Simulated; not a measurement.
# NiNb, PBE: a self-consistent calculation at fixed positions

Program: an electronic-structure code (development build), plane waves with its own PAW datasets. The system is an isolated atom, molecule or cluster in a periodic box.

## Input

Lengths are in Å, energies in eV and positions fractional. Keys for the starting density, mixing and convergence are left out.

```yaml
crystal:
  lattice:
    - [7.402869, 0.0, 0.0]
    - [0.0, 6.341524, 0.0]
    - [0.0, 0.0, 10.860069]
  atoms:
    - { symbol: Ni, position: [0.047839, 0.293226, 0.458332] }
    - { symbol: Nb, position: [0.94625, 0.218648, 0.729356] }
kpoints:
  mp_grid: { grid: [1, 1, 1], shift: [0.0, 0.0, 0.0] }
magnetization:
  spin_polarized: false
scf:
  occupations: { method: fermi_dirac }
  lower_state_search: "off"
hamiltonian:
  pseudopotentials: { kind: paw }
  xc: pbe
basis:
  ecutwfc: 420
```

## Result

- Free energy: -10380.6289 eV per cell, -5190.3145 eV per atom (its zero depends on the PAW datasets)
- Energy extrapolated to zero smearing: -10380.3034 eV per cell
- Valence electrons: 31
- k-points at the start of the run: 1
- Spin: not polarised

Electrons near each atom are the smooth valence density's integral over a sphere (radii in Å: Ni 1.38, Nb 1.40). The spheres may overlap, only waves up to 11 Å⁻¹ are summed, and the values aren't ionic charges.

| Atom | Electrons |
|---|---|
| Ni 1 | 16.87 |
| Nb 2 | 10.85 |

Long-wave Fourier components of the smooth valence density, as its integral over the cell times exp(-iG·r), in electrons:

| h k l | d, Å | Re | Im |
|---|---|---|---|
| 0 0 1 | 10.860 | -18.7 | 7.60 |
| 1 0 0 | 7.403 | 26.9 | -1.32 |
| 0 1 0 | 6.341 | -2.39 | -26.6 |
| 1 0 1 | 6.117 | -21.5 | 10.2 |
| 1 0 -1 | 6.117 | -12.1 | -1.73 |
| 0 1 1 | 5.476 | 9.80 | 19.6 |
| 0 1 -1 | 5.476 | -1.95 | 13.6 |
| 0 0 2 | 5.430 | 4.37 | 5.22 |
| 1 1 0 | 4.816 | -3.75 | -21.6 |
| 1 -1 0 | 4.816 | -0.87 | 25.3 |
| 1 1 1 | 4.403 | 11.9 | 20.4 |
| 1 1 -1 | 4.403 | 3.00 | 7.10 |
| 1 -1 1 | 4.403 | -5.23 | -17.6 |
| 1 -1 -1 | 4.403 | 4.73 | -14.9 |

This state isn't known to be the ground state.
